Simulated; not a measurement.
# Ba3Tm4O9, a composed functional: a self-consistent calculation at fixed positions

Program: an electronic-structure code (development build), plane waves with its own PAW datasets. The cell matches entry 2002469 of the Crystallography Open Database, at 1.048 times its volume per atom.

## Input

Lengths are in Å, energies in eV and positions fractional. Keys for the starting density, mixing and convergence are left out.

```yaml
crystal:
  lattice:
    - [3.07537286, 1.77556618, 8.4497794]
    - [-3.07537286, 1.77556618, 8.4497794]
    - [0.0, -3.55113237, 8.4497794]
  atoms:
    - { symbol: Ba, position: [0.0, 0.0, 0.0] }
    - { symbol: Ba, position: [0.1628, 0.1628, 0.1628] }
    - { symbol: Ba, position: [0.5771, 0.5771, 0.5771] }
    - { symbol: Tm, position: [0.4251, 0.4251, 0.4251] }
    - { symbol: Tm, position: [0.8658, 0.8658, 0.8658] }
    - { symbol: Tm, position: [0.7382, 0.7382, 0.7382] }
    - { symbol: Tm, position: [0.3015, 0.3015, 0.3015] }
    - { symbol: O, position: [0.142, 0.019, 0.583] }
    - { symbol: O, position: [0.583, 0.142, 0.019] }
    - { symbol: O, position: [0.019, 0.583, 0.142] }
    - { symbol: O, position: [0.125, 0.573, 0.713] }
    - { symbol: O, position: [0.713, 0.125, 0.573] }
    - { symbol: O, position: [0.573, 0.713, 0.125] }
    - { symbol: O, position: [0.038, 0.435, 0.611] }
    - { symbol: O, position: [0.611, 0.038, 0.435] }
    - { symbol: O, position: [0.435, 0.611, 0.038] }
kpoints:
  mp_grid: { grid: [4, 4, 4], shift: [0.0, 0.0, 0.0] }
magnetization:
  spin_polarized: false
scf:
  occupations: { method: fermi_dirac }
  lower_state_search: "off"
hamiltonian:
  pseudopotentials: { kind: paw }
  xc:
    exchange: { pbe: { weight: 1.0, kappa: 0.503, mu: 0.2563 } }
    correlation: lyp
basis:
  ecutwfc: 420
```

## Result

- Free energy: -74768.4557 eV per cell, -4673.0285 eV per atom (its zero depends on the PAW datasets)
- Energy extrapolated to zero smearing: -74767.5878 eV per cell
- Valence electrons: 176
- k-points at the start of the run: 14
- Spin: not polarised

Electrons near each atom are the smooth valence density's integral over a sphere (radii in Å: Ba 1.40, Tm 1.40, O 0.95). The spheres may overlap, only waves up to 11 Å⁻¹ are summed, and the values aren't ionic charges.

| Atom | Electrons |
|---|---|
| Ba 1 | 7.42 |
| Ba 2 | 7.39 |
| Ba 3 | 7.36 |
| Tm 4 | 20.97 |
| Tm 5 | 21.03 |
| Tm 6 | 20.97 |
| Tm 7 | 20.92 |
| O 8 | 5.66 |
| O 9 | 5.66 |
| O 10 | 5.66 |
| O 11 | 5.63 |
| O 12 | 5.63 |
| O 13 | 5.63 |
| O 14 | 5.64 |
| O 15 | 5.64 |
| O 16 | 5.64 |

Long-wave Fourier components of the smooth valence density, as the integral over the cell of the density times exp(-iG·r), in electrons:

| h k l | d, Å | Re | Im |
|---|---|---|---|
| 1 1 1 | 8.450 | 0.14 | -10.5 |
| 0 1 0 | 5.213 | -10.0 | 5.95 |
| 1 0 0 | 5.213 | -10.0 | 5.95 |
| 0 0 1 | 5.213 | -10.0 | 5.95 |
| 0 1 1 | 4.911 | -24.3 | 43.5 |
| 1 1 0 | 4.911 | -24.3 | 43.5 |
| 1 0 1 | 4.911 | -24.3 | 43.5 |
| 2 2 2 | 4.225 | -16.4 | -3.55 |
| 1 2 1 | 4.078 | 2.09 | 4.45 |
| 1 1 2 | 4.078 | 2.09 | 4.45 |
| 2 1 1 | 4.078 | 2.09 | 4.45 |
| 1 2 2 | 3.672 | -12.7 | -5.80 |
| 2 2 1 | 3.672 | -12.7 | -5.80 |
| 2 1 2 | 3.672 | -12.7 | -5.80 |

This state isn't known to be the ground state. Spin polarisation was switched off, and a magnetic state may lie much lower.
